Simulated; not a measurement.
# Mn12Th, a composed functional: a self-consistent calculation at fixed positions

Program: an electronic-structure code (development build), plane waves with its own PAW datasets. The cell is strained, with displaced atoms. It was generated, and needn't be a real material.

## Input

Lengths are in Å, energies in eV and positions fractional. Keys for the starting density, mixing and convergence are left out.

```yaml
crystal:
  lattice:
    - [0.002538, -0.005605, 5.032916]
    - [4.441312, -4.441412, 2.523647]
    - [4.440078, 4.442716, -2.519166]
  atoms:
    - { symbol: Mn, position: [0.493448, 0.782469, 0.759215] }
    - { symbol: Mn, position: [0.259954, 0.212588, 0.772739] }
    - { symbol: Mn, position: [0.50395, 0.229061, 0.223549] }
    - { symbol: Mn, position: [0.736677, 0.788364, 0.250493] }
    - { symbol: Th, position: [0.016542, 0.988135, 0.001317] }
    - { symbol: Mn, position: [0.491307, 0.006175, 0.49631] }
    - { symbol: Mn, position: [0.500002, 0.504666, 0.985171] }
    - { symbol: Mn, position: [0.99004, 0.988912, 0.497017] }
    - { symbol: Mn, position: [0.995785, 0.500286, 0.011051] }
    - { symbol: Mn, position: [0.00441, 0.351152, 0.356057] }
    - { symbol: Mn, position: [0.372296, 0.648048, 0.360672] }
    - { symbol: Mn, position: [0.987571, 0.62956, 0.645205] }
    - { symbol: Mn, position: [0.639456, 0.362667, 0.642498] }
kpoints:
  mp_grid: { grid: [4, 3, 3], shift: [0.0, 0.5, 0.5] }
magnetization:
  spin_polarized: false
scf:
  occupations: { method: cold, width: 0.2316 }
  lower_state_search: "off"
hamiltonian:
  pseudopotentials: { kind: paw }
  xc: { exchange: { slater: 0.54, b88: 0.46 }, correlation: lda }
basis:
  ecutwfc: 420
```

## Result

- Free energy: -59700.9660 eV per cell, -4592.3820 eV per atom (its zero depends on the PAW datasets)
- Energy extrapolated to zero smearing: -59700.9515 eV per cell
- Valence electrons: 192
- k-points at the start of the run: 19
- Spin: not polarised

Electrons near each atom are the smooth valence density's integral over a sphere (radii in Å: Mn 1.40, Th 1.40). The spheres may overlap, only waves up to 11 Å⁻¹ are summed, and the values aren't ionic charges.

| Atom | Electrons |
|---|---|
| Mn 1 | 14.59 |
| Mn 2 | 14.52 |
| Mn 3 | 14.52 |
| Mn 4 | 14.63 |
| Th 5 | 8.53 |
| Mn 6 | 14.75 |
| Mn 7 | 14.60 |
| Mn 8 | 14.79 |
| Mn 9 | 14.63 |
| Mn 10 | 14.40 |
| Mn 11 | 14.44 |
| Mn 12 | 14.42 |
| Mn 13 | 14.39 |

Long-wave Fourier components of the smooth valence density, as its integral over the cell times exp(-iG·r), in electrons:

| h k l | d, Å | Re | Im |
|---|---|---|---|
| 0 0 1 | 6.280 | -20.2 | -0.06 |
| 0 1 0 | 6.278 | -14.6 | 0.85 |
| 0 1 1 | 4.441 | -22.9 | -4.08 |
| 0 1 -1 | 4.439 | -22.3 | -0.80 |
| 1 1 -1 | 4.383 | -13.7 | 0.35 |
| 1 1 0 | 4.381 | -13.4 | -2.74 |
| 1 0 -1 | 4.377 | -11.1 | -1.47 |
| 1 0 0 | 4.374 | -11.8 | 0.73 |
| 0 0 2 | 3.140 | -4.55 | 2.31 |
| 0 2 0 | 3.139 | -0.90 | 2.08 |
| 1 2 -1 | 3.121 | -1.26 | 0.60 |
| 1 2 0 | 3.120 | 0.92 | 3.02 |
| 1 1 -2 | 3.120 | 5.22 | -0.19 |
| 1 0 -2 | 3.118 | 4.26 | 1.29 |

This state isn't known to be the ground state.
